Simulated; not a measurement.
# Zn2Ti4O8, r2SCAN: a self-consistent calculation at fixed positions

Program: an electronic-structure code (development build), plane waves with its own PAW datasets. The cell is a known structure type with other elements put in, at an estimated volume. It was generated, and needn't be a real material.

## Input

Lengths are in Å, energies in eV and positions fractional. Keys for the starting density, mixing and convergence are left out.

```yaml
crystal:
  lattice:
    - [0.0, 4.10304013, 4.10304013]
    - [4.10304013, 0.0, 4.10304013]
    - [4.10304013, 4.10304013, 0.0]
  atoms:
    - { symbol: Zn, position: [0.125, 0.125, 0.125] }
    - { symbol: Zn, position: [0.875, 0.875, 0.875] }
    - { symbol: Ti, position: [0.5, 0.5, 0.5] }
    - { symbol: Ti, position: [0.0, 0.5, 0.5] }
    - { symbol: Ti, position: [0.5, 0.5, 0.0] }
    - { symbol: Ti, position: [0.5, 0.0, 0.5] }
    - { symbol: O, position: [0.2636, 0.2636, 0.2636] }
    - { symbol: O, position: [0.2908, 0.7364, 0.7364] }
    - { symbol: O, position: [0.2636, 0.2636, 0.7092] }
    - { symbol: O, position: [0.7364, 0.2908, 0.7364] }
    - { symbol: O, position: [0.7092, 0.2636, 0.2636] }
    - { symbol: O, position: [0.7364, 0.7364, 0.7364] }
    - { symbol: O, position: [0.2636, 0.7092, 0.2636] }
    - { symbol: O, position: [0.7364, 0.7364, 0.2908] }
kpoints:
  mp_grid: { grid: [4, 4, 4], shift: [0.0, 0.0, 0.0] }
magnetization:
  spin_polarized: false
scf:
  occupations: { method: fermi_dirac, width: 0.126 }
  lower_state_search: "off"
hamiltonian:
  pseudopotentials: { kind: paw }
  xc: r2scan
basis:
  ecutwfc: 500
```

## Result

- Free energy: -21233.1894 eV per cell, -1516.6564 eV per atom (its zero depends on the PAW datasets)
- Energy extrapolated to zero smearing: -21233.0201 eV per cell
- Valence electrons: 120
- k-points at the start of the run: 8
- Spin: not polarised

Electrons near each atom are the smooth valence density's integral over a sphere (radii in Å: Zn 1.40, Ti 1.40, O 0.95). The spheres may overlap, only waves up to 11 Å⁻¹ are summed, and the values aren't ionic charges.

| Atom | Electrons |
|---|---|
| Zn 1 | 11.78 |
| Zn 2 | 11.78 |
| Ti 3 | 12.37 |
| Ti 4 | 12.37 |
| Ti 5 | 12.37 |
| Ti 6 | 12.37 |
| O 7 | 5.90 |
| O 8 | 5.90 |
| O 9 | 5.90 |
| O 10 | 5.90 |
| O 11 | 5.90 |
| O 12 | 5.90 |
| O 13 | 5.90 |
| O 14 | 5.90 |

Long-wave Fourier components of the smooth valence density, as its integral over the cell times exp(-iG·r), in electrons:

| h k l | d, Å | Re | Im |
|---|---|---|---|
| 0 0 1 | 4.738 | -10.2 | 0.00 |
| 0 1 0 | 4.738 | -10.2 | 0.00 |
| 1 0 0 | 4.738 | -10.2 | 0.00 |
| 1 1 1 | 4.738 | 10.2 | 0.00 |
| 0 1 -1 | 2.901 | 17.5 | 0.00 |
| 1 0 -1 | 2.901 | 17.5 | 0.00 |
| 1 1 2 | 2.901 | -17.5 | 0.00 |
| 1 2 1 | 2.901 | -17.5 | 0.00 |
| 1 -1 0 | 2.901 | 17.5 | 0.00 |
| 2 1 1 | 2.901 | -17.5 | 0.00 |
| 0 1 2 | 2.474 | -21.7 | 0.00 |
| 0 2 1 | 2.474 | -21.7 | 0.00 |
| 1 0 2 | 2.474 | -21.7 | 0.00 |
| 1 1 -1 | 2.474 | 21.7 | 0.00 |

This state isn't known to be the ground state.
